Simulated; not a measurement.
# O8Zn2Ag4Ge2, PBE: a self-consistent calculation at fixed positions

Program: an electronic-structure code (development build), plane waves with its own PAW datasets. The cell is strained, with displaced atoms. It was generated, and needn't be a real material.

## Input

Lengths are in Å, energies in eV and positions fractional. Keys for the starting density, mixing and convergence are left out.

```yaml
crystal:
  lattice:
    - [6.901067, -0.053748, 0.045609]
    - [-0.04231, 5.507777, -0.000347]
    - [0.058069, -0.000518, 5.458085]
  atoms:
    - { symbol: O, position: [0.264946, 0.786127, 0.327643] }
    - { symbol: O, position: [0.763783, 0.241814, 0.84742] }
    - { symbol: Zn, position: [0.018851, 0.197139, 0.01088] }
    - { symbol: Zn, position: [0.539799, 0.819394, 0.49815] }
    - { symbol: O, position: [0.73053, 0.628568, 0.415271] }
    - { symbol: O, position: [0.226743, 0.34407, 0.922892] }
    - { symbol: O, position: [0.53554, 0.100292, 0.377241] }
    - { symbol: O, position: [0.046087, 0.899804, 0.904863] }
    - { symbol: Ag, position: [0.758614, 0.705807, 0.994772] }
    - { symbol: Ag, position: [0.251546, 0.29829, 0.501391] }
    - { symbol: Ge, position: [0.236011, 0.694773, 0.992868] }
    - { symbol: Ge, position: [0.760888, 0.316276, 0.512479] }
    - { symbol: O, position: [0.929574, 0.17112, 0.33702] }
    - { symbol: O, position: [0.425481, 0.812623, 0.842248] }
    - { symbol: Ag, position: [0.502902, 0.199091, 0.012109] }
    - { symbol: Ag, position: [0.99174, 0.794693, 0.517285] }
kpoints:
  mp_grid: { grid: [3, 3, 4], shift: [0.0, 0.0, 0.5] }
magnetization:
  spin_polarized: false
scf:
  occupations: { method: methfessel_paxton, width: 0.2531 }
  lower_state_search: "off"
hamiltonian:
  pseudopotentials: { kind: paw }
  xc: pbe
basis:
  ecutwfc: 420
```

## Result

- Free energy: -50120.1909 eV per cell, -3132.5119 eV per atom (its zero depends on the PAW datasets)
- Energy extrapolated to zero smearing: -50120.1986 eV per cell
- Valence electrons: 176
- k-points at the start of the run: 18
- Spin: not polarised

Electrons near each atom are the smooth valence density's integral over a sphere (radii in Å: O 0.95, Zn 1.40, Ag 1.40, Ge 1.40). The spheres may overlap, only waves up to 11 Å⁻¹ are summed, and the values aren't ionic charges.

| Atom | Electrons |
|---|---|
| O 1 | 5.61 |
| O 2 | 5.67 |
| Zn 3 | 13.06 |
| Zn 4 | 12.79 |
| O 5 | 5.79 |
| O 6 | 5.75 |
| O 7 | 5.75 |
| O 8 | 5.79 |
| Ag 9 | 17.92 |
| Ag 10 | 17.88 |
| Ge 11 | 14.46 |
| Ge 12 | 14.21 |
| O 13 | 5.79 |
| O 14 | 5.79 |
| Ag 15 | 18.31 |
| Ag 16 | 18.25 |

Long-wave Fourier components of the smooth valence density, as the integral over the cell of the density times exp(-iG·r), in electrons:

| h k l | d, Å | Re | Im |
|---|---|---|---|
| 1 0 0 | 6.900 | 3.03 | 2.08 |
| 0 1 0 | 5.507 | 7.61 | -0.23 |
| 0 0 1 | 5.458 | 1.51 | 0.42 |
| 1 -1 0 | 4.337 | 2.58 | -9.27 |
| 1 0 1 | 4.317 | -4.89 | -1.43 |
| 1 1 0 | 4.272 | -6.39 | 7.02 |
| 1 0 -1 | 4.245 | -6.51 | -6.02 |
| 0 1 1 | 3.877 | -1.27 | -2.13 |
| 0 1 -1 | 3.877 | 3.42 | 2.19 |
| 2 0 0 | 3.450 | -7.93 | -1.96 |
| 1 -1 1 | 3.413 | -1.51 | 1.64 |
| 1 1 1 | 3.382 | 2.24 | 5.04 |
| 1 -1 -1 | 3.378 | -0.72 | -1.20 |
| 1 1 -1 | 3.347 | 5.59 | 0.56 |

This state isn't known to be the ground state.
